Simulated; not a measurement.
# Ba2BiSbO6, r2SCAN: a self-consistent calculation at fixed positions

Program: an electronic-structure code (development build), plane waves with its own PAW datasets. The cell is a known structure type with other elements put in, at an estimated volume, with no exact symmetry. It was generated, and needn't be a real material.

## Input

Lengths are in Å, energies in eV and positions fractional. Keys for the starting density, mixing and convergence are left out.

```yaml
crystal:
  lattice:
    - [0.09564331, 5.84985241, -0.09695891]
    - [2.94553775, -2.94550062, 4.32790665]
    - [3.38261651, 3.04192466, -4.54754236]
  atoms:
    - { symbol: Ba, position: [0.259759, 0.757075, 0.249112] }
    - { symbol: Ba, position: [0.766399, 0.225659, 0.728637] }
    - { symbol: Bi, position: [0.033023, 0.017362, 0.968387] }
    - { symbol: Sb, position: [0.511846, 0.528691, 0.512944] }
    - { symbol: O, position: [0.286729, 0.337267, 0.803139] }
    - { symbol: O, position: [0.729266, 0.667887, 0.216226] }
    - { symbol: O, position: [0.228595, 0.248428, 0.304361] }
    - { symbol: O, position: [0.3339, 0.769849, 0.686242] }
    - { symbol: O, position: [0.791725, 0.773126, 0.704624] }
    - { symbol: O, position: [0.688424, 0.2422, 0.273345] }
kpoints:
  mp_grid: { grid: [4, 4, 4], shift: [0.0, 0.0, 0.0] }
magnetization:
  spin_polarized: false
scf:
  occupations: { method: fermi_dirac }
  lower_state_search: "off"
hamiltonian:
  pseudopotentials: { kind: paw }
  xc: r2scan
basis:
  ecutwfc: 500
```

## Result

- Free energy: -34255.6401 eV per cell, -3425.5640 eV per atom (its zero depends on the PAW datasets)
- Energy extrapolated to zero smearing: -34255.6401 eV per cell
- Valence electrons: 86
- k-points at the start of the run: 36
- Spin: not polarised

Electrons near each atom are the smooth valence density's integral over a sphere (radii in Å: Ba 1.40, Bi 1.40, Sb 1.40, O 0.95). The spheres may overlap, only waves up to 11 Å⁻¹ are summed, and the values aren't ionic charges.

| Atom | Electrons |
|---|---|
| Ba 1 | 7.35 |
| Ba 2 | 7.36 |
| Bi 3 | 12.69 |
| Sb 4 | 13.88 |
| O 5 | 5.70 |
| O 6 | 5.67 |
| O 7 | 5.65 |
| O 8 | 5.86 |
| O 9 | 5.73 |
| O 10 | 5.68 |

Long-wave Fourier components of the smooth valence density, as the integral over the cell of the density times exp(-iG·r), in electrons:

| h k l | d, Å | Re | Im |
|---|---|---|---|
| 0 0 1 | 5.308 | -4.87 | 2.50 |
| 0 1 0 | 4.953 | -2.85 | 0.88 |
| 1 -1 1 | 4.932 | -5.21 | 0.82 |
| 1 0 0 | 4.795 | -5.01 | -1.07 |
| 0 1 -1 | 4.379 | 19.0 | -6.58 |
| 1 0 1 | 4.354 | 19.5 | -1.13 |
| 1 -1 0 | 4.227 | 20.9 | 1.63 |
| 1 -1 2 | 3.207 | 16.3 | 5.88 |
| 0 1 1 | 3.156 | 12.3 | -1.11 |
| 1 0 -1 | 3.083 | 15.4 | -3.19 |
| 1 -2 1 | 3.002 | 15.1 | 2.31 |
| 1 1 0 | 2.981 | 14.7 | -4.01 |
| 2 -1 1 | 2.923 | 14.8 | -2.90 |
| 1 0 2 | 2.742 | 8.13 | 1.73 |

This state isn't known to be the ground state.
